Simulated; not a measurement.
# Co2, PBEsol: a self-consistent calculation at fixed positions

Program: an electronic-structure code (development build), plane waves with its own PAW datasets. The cell is a known structure type with other elements put in, at an estimated volume. It was generated, and needn't be a real material.

## Input

Lengths are in Å, energies in eV and positions fractional. Keys for the starting density, mixing and convergence are left out.

```yaml
crystal:
  lattice:
    - [2.54542465, 0.0, 0.0]
    - [0.0, 2.54542465, 0.0]
    - [0.0, 0.0, 3.59977406]
  atoms:
    - { symbol: Co, position: [0.0, 0.0, 0.0], spin: 2.75, spin_axis: [0.0, 0.0, 1.0] }
    - { symbol: Co, position: [0.5, 0.5, 0.5], spin: 2.75, spin_axis: [0.86603, 0.0, 0.5] }
kpoints:
  mp_grid: { grid: [7, 7, 5], shift: [0.0, 0.0, 0.0] }
magnetization:
  noncollinear: true
  spin_orbit: false
scf:
  occupations: { method: fermi_dirac, width: 0.1143 }
hamiltonian:
  pseudopotentials: { kind: paw }
  xc: pbesol
basis:
  ecutwfc: 420
```

## Result

The moments were held by a constraint that the input above leaves out: spin_locking {"lock_directions": true}.

- Free energy: -10185.6528 eV per cell, -5092.8264 eV per atom (its zero depends on the PAW datasets)
- Energy extrapolated to zero smearing: -10185.5816 eV per cell
- Valence electrons: 34
- k-points at the start of the run: 30
- Spin: spinor wavefunctions
- Total spin moment of the cell: about (1.4, 0.0, 2.4) μB

Electrons near each atom are the smooth valence density's integral over a sphere (radii in Å: Co 1.39). The spheres may overlap, only waves up to 11 Å⁻¹ are summed, and the values aren't ionic charges. The spin moments are the program's own, under a smooth weight round each atom that overlaps its neighbours', so an atom can show some of a neighbour's spin and they needn't add up to the total.

| Atom | Electrons | Spin moment (x, y, z), μB |
|---|---|---|
| Co 1 | 16.79 | 0.01, 0.00, 1.62 |
| Co 2 | 16.79 | 1.39, 0.00, 0.82 |

Long-wave Fourier components of the smooth valence density, as its integral over the cell times exp(-iG·r), in electrons:

| h k l | d, Å | Re | Im |
|---|---|---|---|
| 0 1 1 | 2.078 | 19.6 | 0.00 |
| 0 1 -1 | 2.078 | 19.6 | 0.00 |
| 1 0 1 | 2.078 | 19.6 | 0.00 |
| 1 0 -1 | 2.078 | 19.6 | 0.00 |
| 1 1 0 | 1.800 | 17.3 | 0.00 |
| 1 -1 0 | 1.800 | 17.3 | 0.00 |
| 0 0 2 | 1.800 | 17.3 | 0.00 |
| 0 2 0 | 1.273 | 11.2 | 0.00 |
| 2 0 0 | 1.273 | 11.2 | 0.00 |
| 1 1 2 | 1.273 | 11.2 | 0.00 |
| 1 1 -2 | 1.273 | 11.2 | 0.00 |
| 1 -1 2 | 1.273 | 11.2 | 0.00 |
| 1 -1 -2 | 1.273 | 11.2 | 0.00 |
| 1 2 1 | 1.085 | 8.34 | 0.00 |
